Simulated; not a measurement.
# CoPt2Cr, BLYP: a self-consistent calculation at fixed positions

Program: an electronic-structure code (development build), plane waves with its own PAW datasets. The cell matches entry 1525473 of the Crystallography Open Database, at 0.989 times its volume per atom.

## Input

Lengths are in Å, energies in eV and positions fractional. Keys for the starting density, mixing and convergence are left out.

```yaml
crystal:
  lattice:
    - [3.80456479, 0.0, 0.0]
    - [0.0, 3.80456479, 0.0]
    - [0.0, 0.0, 3.73184072]
  atoms:
    - { symbol: Co, position: [0.5, 0.5, 0.0] }
    - { symbol: Pt, position: [0.0, 0.5, 0.5] }
    - { symbol: Pt, position: [0.5, 0.0, 0.5] }
    - { symbol: Cr, position: [0.0, 0.0, 0.0] }
kpoints:
  mp_grid: { grid: [5, 5, 5], shift: [0.0, 0.0, 0.5] }
magnetization:
  spin_polarized: false
scf:
  occupations: { method: fermi_dirac }
  lower_state_search: "off"
hamiltonian:
  pseudopotentials: { kind: paw }
  xc: blyp
basis:
  ecutwfc: 420
```

## Result

- Free energy: -33617.0731 eV per cell, -8404.2683 eV per atom (its zero depends on the PAW datasets)
- Energy extrapolated to zero smearing: -33616.9377 eV per cell
- Valence electrons: 67
- k-points at the start of the run: 18
- Spin: not polarised

Electrons near each atom are the smooth valence density's integral over a sphere (radii in Å: Co 1.39, Pt 1.40, Cr 1.40). The spheres may overlap, only waves up to 11 Å⁻¹ are summed, and the values aren't ionic charges.

| Atom | Electrons |
|---|---|
| Co 1 | 16.87 |
| Pt 2 | 17.28 |
| Pt 3 | 17.28 |
| Cr 4 | 13.58 |

Long-wave Fourier components of the smooth valence density, as its integral over the cell times exp(-iG·r), in electrons:

| h k l | d, Å | Re | Im |
|---|---|---|---|
| 0 1 0 | 3.805 | -3.26 | 0.00 |
| 1 0 0 | 3.805 | -3.26 | 0.00 |
| 0 0 1 | 3.732 | -1.13 | 0.00 |
| 1 1 0 | 2.690 | 1.13 | 0.00 |
| 1 -1 0 | 2.690 | 1.13 | 0.00 |
| 0 1 1 | 2.664 | -3.21 | 0.00 |
| 0 1 -1 | 2.664 | -3.21 | 0.00 |
| 1 0 1 | 2.664 | -3.21 | 0.00 |
| 1 0 -1 | 2.664 | -3.21 | 0.00 |
| 1 1 1 | 2.182 | 32.1 | 0.00 |
| 1 1 -1 | 2.182 | 32.1 | 0.00 |
| 1 -1 1 | 2.182 | 32.1 | 0.00 |
| 1 -1 -1 | 2.182 | 32.1 | 0.00 |
| 0 2 0 | 1.902 | 27.0 | 0.00 |

This state isn't known to be the ground state.
